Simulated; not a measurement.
# Ge4W, r2SCAN: a self-consistent calculation at fixed positions

Program: an electronic-structure code (development build), plane waves with its own PAW datasets. The cell is a known structure type with other elements put in, at an estimated volume. It was generated, and needn't be a real material.

## Input

Lengths are in Å, energies in eV and positions fractional. Keys for the starting density, mixing and convergence are left out.

```yaml
crystal:
  lattice:
    - [0.0, 0.0, 4.08065113]
    - [3.29047762, -3.29047762, 2.04032556]
    - [3.29047762, 3.29047762, -2.04032556]
  atoms:
    - { symbol: Ge, position: [0.4, 0.8, 0.6] }
    - { symbol: Ge, position: [0.2, 0.4, 0.8] }
    - { symbol: Ge, position: [0.6, 0.2, 0.4] }
    - { symbol: Ge, position: [0.8, 0.6, 0.2] }
    - { symbol: W, position: [0.0, 0.0, 0.0] }
kpoints:
  mp_grid: { grid: [5, 4, 4], shift: [0.5, 0.5, 0.5] }
magnetization:
  spin_polarized: false
scf:
  occupations: { method: fermi_dirac }
  lower_state_search: "off"
hamiltonian:
  pseudopotentials: { kind: paw }
  xc: r2scan
basis:
  ecutwfc: 500
```

## Result

- Free energy: -27605.5087 eV per cell, -5521.1017 eV per atom (its zero depends on the PAW datasets)
- Energy extrapolated to zero smearing: -27605.4611 eV per cell
- Valence electrons: 70
- k-points at the start of the run: 40
- Spin: not polarised

Electrons near each atom are the smooth valence density's integral over a sphere (radii in Å: Ge 1.40, W 1.40). The spheres may overlap, only waves up to 11 Å⁻¹ are summed, and the values aren't ionic charges.

| Atom | Electrons |
|---|---|
| Ge 1 | 12.88 |
| Ge 2 | 12.88 |
| Ge 3 | 12.88 |
| Ge 4 | 12.88 |
| W 5 | 12.14 |

Long-wave Fourier components of the smooth valence density, as its integral over the cell times exp(-iG·r), in electrons:

| h k l | d, Å | Re | Im |
|---|---|---|---|
| 0 0 1 | 4.653 | -1.24 | 0.00 |
| 0 1 0 | 4.653 | -1.23 | 0.00 |
| 1 0 0 | 3.468 | -1.90 | 0.00 |
| 1 0 -1 | 3.468 | -1.90 | 0.00 |
| 1 1 -1 | 3.468 | -1.91 | 0.00 |
| 1 1 0 | 3.468 | -1.90 | 0.00 |
| 0 1 -1 | 3.291 | -2.06 | 0.00 |
| 0 1 1 | 3.291 | -2.06 | 0.00 |
| 1 0 1 | 2.387 | 38.6 | 0.00 |
| 1 0 -2 | 2.387 | -3.07 | 0.00 |
| 1 1 -2 | 2.387 | 38.6 | 0.00 |
| 1 1 1 | 2.387 | -3.07 | 0.00 |
| 1 2 -1 | 2.387 | -3.07 | 0.00 |
| 1 -1 0 | 2.387 | -3.07 | 0.00 |

This state isn't known to be the ground state.
